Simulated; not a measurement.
# GaNi2Hf, a composed functional: a self-consistent calculation at fixed positions

Program: an electronic-structure code (development build), plane waves with its own PAW datasets. The cell matches entry 1523077 of the Crystallography Open Database, at 1.044 times its volume per atom.

## Input

Lengths are in Å, energies in eV and positions fractional. Keys for the starting density, mixing and convergence are left out.

```yaml
crystal:
  lattice:
    - [0.0, 3.065872, 3.065872]
    - [3.065872, 0.0, 3.065872]
    - [3.065872, 3.065872, 0.0]
  atoms:
    - { symbol: Ga, position: [0.0, 0.0, 0.0] }
    - { symbol: Ni, position: [0.25, 0.25, 0.25] }
    - { symbol: Ni, position: [0.75, 0.75, 0.75] }
    - { symbol: Hf, position: [0.5, 0.5, 0.5] }
kpoints:
  mp_grid: { grid: [5, 5, 5], shift: [0.0, 0.0, 0.0] }
magnetization:
  spin_polarized: false
scf:
  occupations: { method: cold, width: 0.0171 }
  lower_state_search: "off"
hamiltonian:
  pseudopotentials: { kind: paw }
  xc: { exchange: r2scan, correlation: pbe }
basis:
  ecutwfc: 500
```

## Result

- Free energy: -31211.8686 eV per cell, -7802.9672 eV per atom (its zero depends on the PAW datasets)
- Energy extrapolated to zero smearing: -31211.8683 eV per cell
- Valence electrons: 75
- k-points at the start of the run: 10
- Spin: not polarised

Electrons near each atom are the smooth valence density's integral over a sphere (radii in Å: Ga 1.40, Ni 1.38, Hf 1.40). The spheres may overlap, only waves up to 11 Å⁻¹ are summed, and the values aren't ionic charges.

| Atom | Electrons |
|---|---|
| Ga 1 | 12.26 |
| Ni 2 | 17.78 |
| Ni 3 | 17.78 |
| Hf 4 | 24.06 |

Long-wave Fourier components of the smooth valence density, as its integral over the cell times exp(-iG·r), in electrons:

| h k l | d, Å | Re | Im |
|---|---|---|---|
| 1 1 1 | 3.540 | -9.27 | 0.00 |
| 0 0 1 | 3.540 | -9.27 | 0.00 |
| 0 1 0 | 3.540 | -9.27 | 0.00 |
| 1 0 0 | 3.540 | -9.27 | 0.00 |
| 0 1 1 | 3.066 | -0.80 | 0.00 |
| 1 0 1 | 3.066 | -0.80 | 0.00 |
| 1 1 0 | 3.066 | -0.80 | 0.00 |
| 1 1 2 | 2.168 | 42.9 | 0.00 |
| 1 -1 0 | 2.168 | 42.9 | 0.00 |
| 0 1 -1 | 2.168 | 42.9 | 0.00 |
| 1 0 -1 | 2.168 | 42.9 | 0.00 |
| 1 2 1 | 2.168 | 42.9 | 0.00 |
| 2 1 1 | 2.168 | 42.9 | 0.00 |
| 0 2 1 | 1.849 | -4.51 | 0.00 |

This state isn't known to be the ground state.
